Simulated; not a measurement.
# Ga2Na2Yb4K4, a composed functional: a self-consistent calculation at fixed positions

Program: an electronic-structure code (development build), plane waves with its own PAW datasets. The cell is a known structure type with other elements put in, at an estimated volume. It was generated, and needn't be a real material.

## Input

Lengths are in Å, energies in eV and positions fractional. Keys for the starting density, mixing and convergence are left out.

```yaml
crystal:
  lattice:
    - [0.0, 0.0, 6.665071]
    - [6.885817, 0.0, 0.0]
    - [3.442909, 7.54389, -3.332536]
  atoms:
    - { symbol: Ga, position: [0.75, 0.5, 0.0] }
    - { symbol: Ga, position: [0.25, 0.5, 0.0] }
    - { symbol: Na, position: [0.25, 0.0, 0.0] }
    - { symbol: Na, position: [0.75, 0.0, 0.0] }
    - { symbol: Yb, position: [0.59198, 0.60648, 0.18396] }
    - { symbol: Yb, position: [0.40802, 0.39352, 0.81604] }
    - { symbol: Yb, position: [0.90802, 0.79044, 0.81604] }
    - { symbol: Yb, position: [0.09198, 0.20956, 0.18396] }
    - { symbol: K, position: [0.82476, 0.41737, 0.64952] }
    - { symbol: K, position: [0.17524, 0.58263, 0.35048] }
    - { symbol: K, position: [0.67524, 0.06689, 0.35048] }
    - { symbol: K, position: [0.32476, 0.93311, 0.64952] }
kpoints:
  mp_grid: { grid: [3, 3, 3], shift: [0.0, 0.0, 0.0] }
magnetization:
  spin_polarized: false
scf:
  occupations: { method: fermi_dirac }
  lower_state_search: "off"
hamiltonian:
  pseudopotentials: { kind: paw }
  xc:
    exchange: { pbe: { weight: 1.0, kappa: 1.008, mu: 0.1057 } }
    correlation: lyp
basis:
  ecutwfc: 420
```

## Result

- Free energy: -70947.5228 eV per cell, -5912.2936 eV per atom (its zero depends on the PAW datasets)
- Energy extrapolated to zero smearing: -70947.2775 eV per cell
- Valence electrons: 176
- k-points at the start of the run: 8
- Spin: not polarised

Electrons near each atom are the smooth valence density's integral over a sphere (radii in Å: Ga 1.40, Na 1.40, Yb 1.40, K 1.40). The spheres may overlap, only waves up to 11 Å⁻¹ are summed, and the values aren't ionic charges.

| Atom | Electrons |
|---|---|
| Ga 1 | 12.49 |
| Ga 2 | 12.49 |
| Na 3 | 8.50 |
| Na 4 | 8.50 |
| Yb 5 | 22.25 |
| Yb 6 | 22.25 |
| Yb 7 | 22.25 |
| Yb 8 | 22.25 |
| K 9 | 7.91 |
| K 10 | 7.91 |
| K 11 | 7.91 |
| K 12 | 7.91 |

Long-wave Fourier components of the smooth valence density, as its integral over the cell times exp(-iG·r), in electrons:

| h k l | d, Å | Re | Im |
|---|---|---|---|
| 0 0 1 | 7.544 | 58.6 | 0.00 |
| 0 1 0 | 6.264 | -29.8 | 0.00 |
| 0 1 1 | 6.264 | -29.8 | 0.00 |
| 0 1 2 | 4.061 | -3.74 | 0.00 |
| 0 1 -1 | 4.061 | -3.74 | 0.00 |
| 1 1 1 | 4.043 | -45.6 | 0.00 |
| 1 1 -1 | 4.043 | 45.6 | 0.00 |
| 1 -1 0 | 4.043 | 45.6 | 0.00 |
| 1 -1 -2 | 4.043 | -45.6 | 0.00 |
| 0 0 2 | 3.772 | -22.0 | 0.00 |
| 0 2 1 | 3.443 | -44.9 | 0.00 |
| 2 0 -1 | 3.333 | 58.1 | 0.00 |
| 0 2 0 | 3.132 | 22.5 | 0.00 |
| 0 2 2 | 3.132 | 22.5 | 0.00 |

This state isn't known to be the ground state.
